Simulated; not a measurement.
# Fe2O2Cl2, HSE06: a self-consistent calculation at fixed positions

Program: an electronic-structure code (development build), plane waves with its own PAW datasets. The cell is a known structure type with other elements put in, at an estimated volume. It was generated, and needn't be a real material.

## Input

Lengths are in Å, energies in eV and positions fractional. Keys for the starting density, mixing and convergence are left out.

```yaml
crystal:
  lattice:
    - [3.521979, 0.0, 0.0]
    - [0.0, 3.51225, 0.0]
    - [0.0, 0.0, 7.462315]
  atoms:
    - { symbol: Fe, position: [0.0, 0.5, 0.07], spin: 4.0 }
    - { symbol: Fe, position: [0.5, 0.0, 0.93], spin: 4.0 }
    - { symbol: O, position: [0.0, 0.0, 0.94], spin: 0.0 }
    - { symbol: O, position: [0.5, 0.5, 0.06], spin: 0.0 }
    - { symbol: Cl, position: [0.0, 0.0, 0.3], spin: 0.0 }
    - { symbol: Cl, position: [0.5, 0.5, 0.7], spin: 0.0 }
kpoints:
  mp_grid: { grid: [5, 5, 3], shift: [0, 0, 0] }
magnetization:
  spin_polarized: true
scf:
  occupations: { method: fermi_dirac, width: 0.1033 }
hamiltonian:
  pseudopotentials: { kind: paw }
  xc: hse06
basis:
  ecutwfc: 420
```

## Result

- Free energy: -12253.3610 eV per cell, -2042.2268 eV per atom (its zero depends on the PAW datasets)
- Energy extrapolated to zero smearing: -12253.3540 eV per cell
- Valence electrons: 58
- k-points at the start of the run: 18
- Spin: collinear
- Total spin moment of the cell: about 9.9 μB

Electrons near each atom are the smooth valence density's integral over a sphere (radii in Å: Fe 1.40, O 0.95, Cl 1.28). The spheres may overlap, only waves up to 11 Å⁻¹ are summed, and the values aren't ionic charges. The spin moments are the program's own, from other spheres that don't overlap.

| Atom | Electrons | Spin moment, μB |
|---|---|---|
| Fe 1 | 16.66 | 3.70 |
| Fe 2 | 16.66 | 3.70 |
| O 3 | 5.99 | 0.42 |
| O 4 | 5.99 | 0.42 |
| Cl 5 | 6.24 | 0.26 |
| Cl 6 | 6.24 | 0.26 |

Long-wave Fourier components of the smooth valence density, as its integral over the cell times exp(-iG·r), in electrons:

| h k l | d, Å | Re | Im |
|---|---|---|---|
| 0 0 1 | 7.462 | 33.5 | 0.00 |
| 0 0 2 | 3.731 | 15.7 | 0.00 |
| 1 0 1 | 3.185 | 0.00 | -13.6 |
| 1 0 -1 | 3.185 | 0.00 | 13.6 |
| 0 1 1 | 3.178 | 0.00 | 5.95 |
| 0 1 -1 | 3.178 | 0.00 | -5.95 |
| 1 0 2 | 2.561 | 0.00 | -7.18 |
| 1 0 -2 | 2.561 | 0.00 | 7.18 |
| 0 1 2 | 2.557 | 0.00 | 24.2 |
| 0 1 -2 | 2.557 | 0.00 | -24.2 |
| 0 0 3 | 2.487 | 12.3 | 0.00 |
| 1 1 0 | 2.487 | -6.90 | 0.00 |
| 1 -1 0 | 2.487 | -6.90 | 0.00 |
| 1 1 1 | 2.359 | -11.7 | 0.00 |

This state isn't known to be the ground state. A hybrid can settle in a wrong state on a partly filled d or f shell, so these values are doubtful.
